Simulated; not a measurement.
# Rh2F6, PBE +U: a self-consistent calculation at fixed positions

Program: an electronic-structure code (development build), plane waves with its own PAW datasets. The cell is a known structure type with other elements put in, at an estimated volume. It was generated, and needn't be a real material.

## Input

Lengths are in Å, energies in eV and positions fractional. Keys for the starting density, mixing and convergence are left out.

```yaml
crystal:
  lattice:
    - [4.02817979, 0.0, 0.0]
    - [0.0, 4.02817979, 0.0]
    - [0.0, 0.0, 8.05635959]
  atoms:
    - { symbol: Rh, position: [0.0, 0.0, 0.0], spin: 4.0 }
    - { symbol: Rh, position: [0.0, 0.0, 0.5], spin: -4.0 }
    - { symbol: F, position: [0.5, 0.0, 0.0] }
    - { symbol: F, position: [0.5, 0.0, 0.5] }
    - { symbol: F, position: [0.0, 0.5, 0.0] }
    - { symbol: F, position: [0.0, 0.5, 0.5] }
    - { symbol: F, position: [0.0, 0.0, 0.25] }
    - { symbol: F, position: [0.0, 0.0, 0.75] }
kpoints:
  mp_grid: { grid: [5, 5, 3], shift: [0.5, 0.5, 0.5] }
magnetization:
  spin_polarized: true
scf:
  occupations: { method: fermi_dirac }
  lower_state_search: "off"
hamiltonian:
  pseudopotentials: { kind: paw }
  xc: pbe
  hubbard:
    projectors: all-electron-ortho-atomic
    sites: [{ species: Rh, l: d, u_eff: 3.4 }]
basis:
  ecutwfc: 420
```

## Result

- Free energy: -17646.6907 eV per cell, -2205.8363 eV per atom (its zero depends on the PAW datasets)
- Energy extrapolated to zero smearing: -17646.6863 eV per cell
- Valence electrons: 76
- k-points at the start of the run: 12
- Spin: collinear, with every site's spin moment under 0.01 μB

Electrons near each atom are the smooth valence density's integral over a sphere (radii in Å: Rh 1.40, F 0.96). The spheres may overlap, only waves up to 11 Å⁻¹ are summed, and the values aren't ionic charges.

| Atom | Electrons |
|---|---|
| Rh 1 | 16.20 |
| Rh 2 | 16.20 |
| F 3 | 6.71 |
| F 4 | 6.71 |
| F 5 | 6.71 |
| F 6 | 6.71 |
| F 7 | 6.71 |
| F 8 | 6.71 |

Long-wave Fourier components of the smooth valence density, as the integral over the cell of the density times exp(-iG·r), in electrons:

| h k l | d, Å | Re | Im |
|---|---|---|---|
| 0 0 2 | 4.028 | 37.3 | 0.00 |
| 0 1 0 | 4.028 | 37.3 | 0.00 |
| 1 0 0 | 4.028 | 37.3 | 0.00 |
| 0 1 2 | 2.848 | 9.35 | 0.00 |
| 0 1 -2 | 2.848 | 9.35 | 0.00 |
| 1 0 2 | 2.848 | 9.35 | 0.00 |
| 1 0 -2 | 2.848 | 9.35 | 0.00 |
| 1 1 0 | 2.848 | 9.35 | 0.00 |
| 1 -1 0 | 2.848 | 9.35 | 0.00 |
| 1 1 2 | 2.326 | -11.0 | 0.00 |
| 1 1 -2 | 2.326 | -11.0 | 0.00 |
| 1 -1 2 | 2.326 | -11.0 | 0.00 |
| 1 -1 -2 | 2.326 | -11.0 | 0.00 |
| 0 0 4 | 2.014 | 37.4 | 0.00 |

This state isn't known to be the ground state.
